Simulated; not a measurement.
# O3Rh2, PBE with spin-orbit coupling: a self-consistent calculation at fixed positions

Program: an electronic-structure code (development build), plane waves with its own PAW datasets. The cell is a crystal's, with a point defect. It was generated, and needn't be a real material.

## Input

Lengths are in Å, energies in eV and positions fractional. Keys for the starting density, mixing and convergence are left out.

```yaml
crystal:
  lattice:
    - [4.518446, 0.010237, 0.001535]
    - [0.010237, 4.519172, -0.013021]
    - [0.001056, -0.008963, 3.138945]
  atoms:
    - { symbol: O, position: [0.302614, 0.355687, 0.053606] }
    - { symbol: O, position: [0.237776, 0.803848, 0.518372] }
    - { symbol: O, position: [0.845149, 0.208143, 0.526244] }
    - { symbol: Rh, position: [0.074182, 0.000318, 0.095209], spin: 1, spin_axis: [0.00034, -0.00286, 1.0] }
    - { symbol: Rh, position: [0.431394, 0.516305, 0.473364], spin: 1, spin_axis: [0.00034, -0.00286, 1.0] }
kpoints:
  mp_grid: { grid: [4, 4, 6], shift: [0.0, 0.0, 0.0] }
magnetization:
  noncollinear: true
  spin_orbit: true
scf:
  occupations: { method: gaussian, width: 0.1936 }
hamiltonian:
  pseudopotentials: { kind: paw_fr }
  xc: pbe
basis:
  ecutwfc: 420
```

## Result

- Free energy: -14501.6844 eV per cell, -2900.3369 eV per atom (its zero depends on the PAW datasets)
- Energy extrapolated to zero smearing: -14501.6584 eV per cell
- Valence electrons: 52
- k-points at the start of the run: 96
- Spin: spinor wavefunctions, with every site's spin moment under 0.01 μB

Electrons near each atom are the smooth valence density's integral over a sphere (radii in Å: O 0.95, Rh 1.40). The spheres may overlap, only waves up to 11 Å⁻¹ are summed, and the values aren't ionic charges.

| Atom | Electrons |
|---|---|
| O 1 | 6.03 |
| O 2 | 6.21 |
| O 3 | 5.57 |
| Rh 4 | 16.98 |
| Rh 5 | 18.29 |

Long-wave Fourier components of the smooth valence density, as the integral over the cell of the density times exp(-iG·r), in electrons:

| h k l | d, Å | Re | Im |
|---|---|---|---|
| 0 1 0 | 4.519 | 0.00 | -3.01 |
| 1 0 0 | 4.518 | 1.54 | -17.4 |
| 1 1 0 | 3.203 | 26.6 | -0.31 |
| 1 -1 0 | 3.188 | 16.5 | 3.86 |
| 0 0 1 | 3.139 | -6.47 | -8.25 |
| 0 1 -1 | 2.585 | 12.7 | -1.28 |
| 1 0 1 | 2.579 | 7.02 | -4.83 |
| 1 0 -1 | 2.577 | 15.6 | -0.15 |
| 0 1 1 | 2.571 | 11.5 | -6.35 |
| 0 2 0 | 2.260 | 9.35 | 2.19 |
| 2 0 0 | 2.259 | 2.33 | 4.45 |
| 1 1 -1 | 2.246 | -9.23 | 3.01 |
| 1 -1 1 | 2.242 | 6.38 | -14.0 |
| 1 1 1 | 2.238 | -10.3 | -4.41 |

This state isn't known to be the ground state.
